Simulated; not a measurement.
# Bi2Zn2, r2SCAN: a self-consistent calculation at fixed positions

Program: an electronic-structure code (development build), plane waves with its own PAW datasets. The cell is disordered. It was generated, and needn't be a real material.

## Input

Lengths are in Å, energies in eV and positions fractional. Keys for the starting density, mixing and convergence are left out.

```yaml
crystal:
  lattice:
    - [5.527418, 1.144944, -0.242732]
    - [-0.710931, 5.309337, 0.77332]
    - [-0.148994, -0.910274, 4.679879]
  atoms:
    - { symbol: Bi, position: [0.123476, 0.027118, 0.883224] }
    - { symbol: Bi, position: [0.608291, 0.416132, 0.975641] }
    - { symbol: Zn, position: [0.132204, 0.56039, 0.324202] }
    - { symbol: Zn, position: [0.542776, 0.97937, 0.43622] }
kpoints:
  mp_grid: { grid: [3, 4, 4], shift: [0.0, 0.0, 0.5] }
magnetization:
  spin_polarized: false
scf:
  occupations: { method: cold, width: 0.0105 }
  lower_state_search: "off"
hamiltonian:
  pseudopotentials: { kind: paw }
  xc: r2scan
basis:
  ecutwfc: 500
```

## Result

- Free energy: -31470.6547 eV per cell, -7867.6637 eV per atom (its zero depends on the PAW datasets)
- Energy extrapolated to zero smearing: -31470.6547 eV per cell
- Valence electrons: 54
- k-points at the start of the run: 24
- Spin: not polarised

Electrons near each atom are the smooth valence density's integral over a sphere (radii in Å: Bi 1.40, Zn 1.40). The spheres may overlap, only waves up to 11 Å⁻¹ are summed, and the values aren't ionic charges.

| Atom | Electrons |
|---|---|
| Bi 1 | 12.62 |
| Bi 2 | 12.62 |
| Zn 3 | 10.80 |
| Zn 4 | 10.79 |

Long-wave Fourier components of the smooth valence density, as its integral over the cell times exp(-iG·r), in electrons:

| h k l | d, Å | Re | Im |
|---|---|---|---|
| 1 0 0 | 5.605 | -3.84 | -5.87 |
| 0 1 0 | 5.398 | 2.11 | -2.80 |
| 0 0 1 | 4.737 | 5.46 | -3.84 |
| 1 1 0 | 4.010 | 3.05 | 0.54 |
| 1 0 -1 | 3.829 | 4.79 | 0.45 |
| 1 -1 0 | 3.777 | -5.70 | -6.88 |
| 0 1 -1 | 3.626 | -11.0 | -17.5 |
| 0 1 1 | 3.498 | -0.40 | 0.56 |
| 1 0 1 | 3.438 | 1.46 | 2.82 |
| 1 1 -1 | 3.232 | 8.69 | -21.8 |
| 1 -1 -1 | 3.025 | 9.48 | -29.9 |
| 1 1 1 | 2.914 | 31.2 | -0.30 |
| 1 -1 1 | 2.886 | 25.9 | -0.51 |
| 2 0 0 | 2.802 | 7.88 | -26.6 |

This state isn't known to be the ground state.
